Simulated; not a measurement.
# Co2P4, r2SCAN: a self-consistent calculation at fixed positions

Program: an electronic-structure code (development build), plane waves with its own PAW datasets. The cell is a known structure type with other elements put in, at an estimated volume. It was generated, and needn't be a real material.

## Input

Lengths are in Å, energies in eV and positions fractional. Keys for the starting density, mixing and convergence are left out.

```yaml
crystal:
  lattice:
    - [5.080475, 0.0, 0.0]
    - [0.0, 5.811353, 0.0]
    - [0.0, 0.0, 2.828411]
  atoms:
    - { symbol: Co, position: [0.0, 0.0, 0.0] }
    - { symbol: Co, position: [0.5, 0.5, 0.5] }
    - { symbol: P, position: [0.1701, 0.3671, 0.0] }
    - { symbol: P, position: [0.8299, 0.6329, 0.0] }
    - { symbol: P, position: [0.6701, 0.1329, 0.5] }
    - { symbol: P, position: [0.3299, 0.8671, 0.5] }
kpoints:
  mp_grid: { grid: [4, 3, 6], shift: [0.5, 0.5, 0.5] }
magnetization:
  spin_polarized: false
scf:
  occupations: { method: fermi_dirac }
  lower_state_search: "off"
hamiltonian:
  pseudopotentials: { kind: paw }
  xc: r2scan
basis:
  ecutwfc: 500
```

## Result

- Free energy: -13302.1382 eV per cell, -2217.0230 eV per atom (its zero depends on the PAW datasets)
- Energy extrapolated to zero smearing: -13302.1032 eV per cell
- Valence electrons: 54
- k-points at the start of the run: 12
- Spin: not polarised

Electrons near each atom are the smooth valence density's integral over a sphere (radii in Å: Co 1.39, P 1.39). The spheres may overlap, only waves up to 11 Å⁻¹ are summed, and the values aren't ionic charges.

| Atom | Electrons |
|---|---|
| Co 1 | 17.23 |
| Co 2 | 17.23 |
| P 3 | 4.67 |
| P 4 | 4.67 |
| P 5 | 4.67 |
| P 6 | 4.67 |

Long-wave Fourier components of the smooth valence density, as the integral over the cell of the density times exp(-iG·r), in electrons:

| h k l | d, Å | Re | Im |
|---|---|---|---|
| 1 1 0 | 3.825 | 24.7 | 0.00 |
| 1 -1 0 | 3.825 | 24.7 | 0.00 |
| 0 2 0 | 2.906 | 24.2 | 0.00 |
| 0 1 1 | 2.543 | 20.0 | 0.00 |
| 0 1 -1 | 2.543 | 20.0 | 0.00 |
| 2 0 0 | 2.540 | 20.6 | 0.00 |
| 1 2 0 | 2.522 | 3.66 | 0.00 |
| 1 -2 0 | 2.522 | -3.66 | 0.00 |
| 1 0 1 | 2.471 | 24.5 | 0.00 |
| 1 0 -1 | 2.471 | 24.5 | 0.00 |
| 2 1 0 | 2.328 | -2.00 | 0.00 |
| 2 -1 0 | 2.328 | 2.00 | 0.00 |
| 1 1 1 | 2.274 | -1.83 | 0.00 |
| 1 1 -1 | 2.274 | -1.83 | 0.00 |

This state isn't known to be the ground state. Spin polarisation was switched off, and a magnetic state may lie much lower.
